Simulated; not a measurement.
# Pd6B2Tb2, PBE: a self-consistent calculation at fixed positions

Program: an electronic-structure code (development build), plane waves with its own PAW datasets. The cell is a known structure type with other elements put in, at an estimated volume. It was generated, and needn't be a real material.

## Input

Lengths are in Å, energies in eV and positions fractional. Keys for the starting density, mixing and convergence are left out.

```yaml
crystal:
  lattice:
    - [4.2118931, 4.2118931, 0.0]
    - [4.2118931, -4.2118931, 0.0]
    - [0.0, 0.0, 4.2118931]
  atoms:
    - { symbol: Pd, position: [0.25, 0.75, 0.5], spin: -4.0 }
    - { symbol: Pd, position: [0.75, 0.25, 0.5], spin: -4.0 }
    - { symbol: Pd, position: [0.25, 0.25, 0.5], spin: -4.0 }
    - { symbol: Pd, position: [0.75, 0.75, 0.5], spin: -4.0 }
    - { symbol: Pd, position: [0.0, 0.5, 0.0], spin: 4.0 }
    - { symbol: Pd, position: [0.5, 0.0, 0.0], spin: -4.0 }
    - { symbol: B, position: [0.0, 0.5, 0.5] }
    - { symbol: B, position: [0.5, 0.0, 0.5] }
    - { symbol: Tb, position: [0.0, 0.0, 0.0], spin: -3.0 }
    - { symbol: Tb, position: [0.5, 0.5, 0.0], spin: -3.0 }
kpoints:
  mp_grid: { grid: [3, 3, 4], shift: [0.5, 0.5, 0.0] }
magnetization:
  spin_polarized: true
scf:
  occupations: { method: fermi_dirac }
  lower_state_search: "off"
hamiltonian:
  pseudopotentials: { kind: paw }
  xc: pbe
basis:
  ecutwfc: 420
```

## Result

- Free energy: -62042.0455 eV per cell, -6204.2045 eV per atom (its zero depends on the PAW datasets)
- Valence electrons: 152
- Spin: collinear
- Total spin moment of the cell: about -12.0 μB

Electrons near each atom are the smooth valence density's integral over a sphere (radii in Å: Pd 1.40, B 1.15, Tb 1.40). The spheres may overlap, only waves up to 11 Å⁻¹ are summed, and the values aren't ionic charges. The spin moments are the program's own, from other spheres that don't overlap.

| Atom | Electrons | Spin moment, μB |
|---|---|---|
| Pd 1 | 17.58 | -0.01 |
| Pd 2 | 17.58 | -0.01 |
| Pd 3 | 17.58 | -0.01 |
| Pd 4 | 17.58 | -0.01 |
| Pd 5 | 17.58 | -0.02 |
| Pd 6 | 17.58 | -0.02 |
| B 7 | 3.28 | -0.01 |
| B 8 | 3.28 | -0.01 |
| Tb 9 | 16.84 | -5.80 |
| Tb 10 | 16.84 | -5.80 |

Long-wave Fourier components of the smooth valence density, as its integral over the cell times exp(-iG·r), in electrons:

| h k l | d, Å | Re | Im |
|---|---|---|---|
| 0 0 1 | 4.212 | -4.03 | 0.00 |
| 1 1 0 | 4.212 | -4.06 | 0.00 |
| 1 -1 0 | 4.212 | -4.06 | 0.00 |
| 0 2 0 | 2.978 | 2.39 | 0.00 |
| 1 1 1 | 2.978 | 2.40 | 0.00 |
| 1 1 -1 | 2.978 | 2.40 | 0.00 |
| 1 -1 1 | 2.978 | 2.40 | 0.00 |
| 1 -1 -1 | 2.978 | 2.40 | 0.00 |
| 2 0 0 | 2.978 | 2.39 | 0.00 |
| 0 2 1 | 2.432 | 74.4 | 0.00 |
| 0 2 -1 | 2.432 | 74.4 | 0.00 |
| 2 0 1 | 2.432 | 74.4 | 0.00 |
| 2 0 -1 | 2.432 | 74.4 | 0.00 |
| 0 0 2 | 2.106 | 65.1 | 0.00 |

This state isn't known to be the ground state. An open f shell has many self-consistent states, and a run often ends in a higher one.
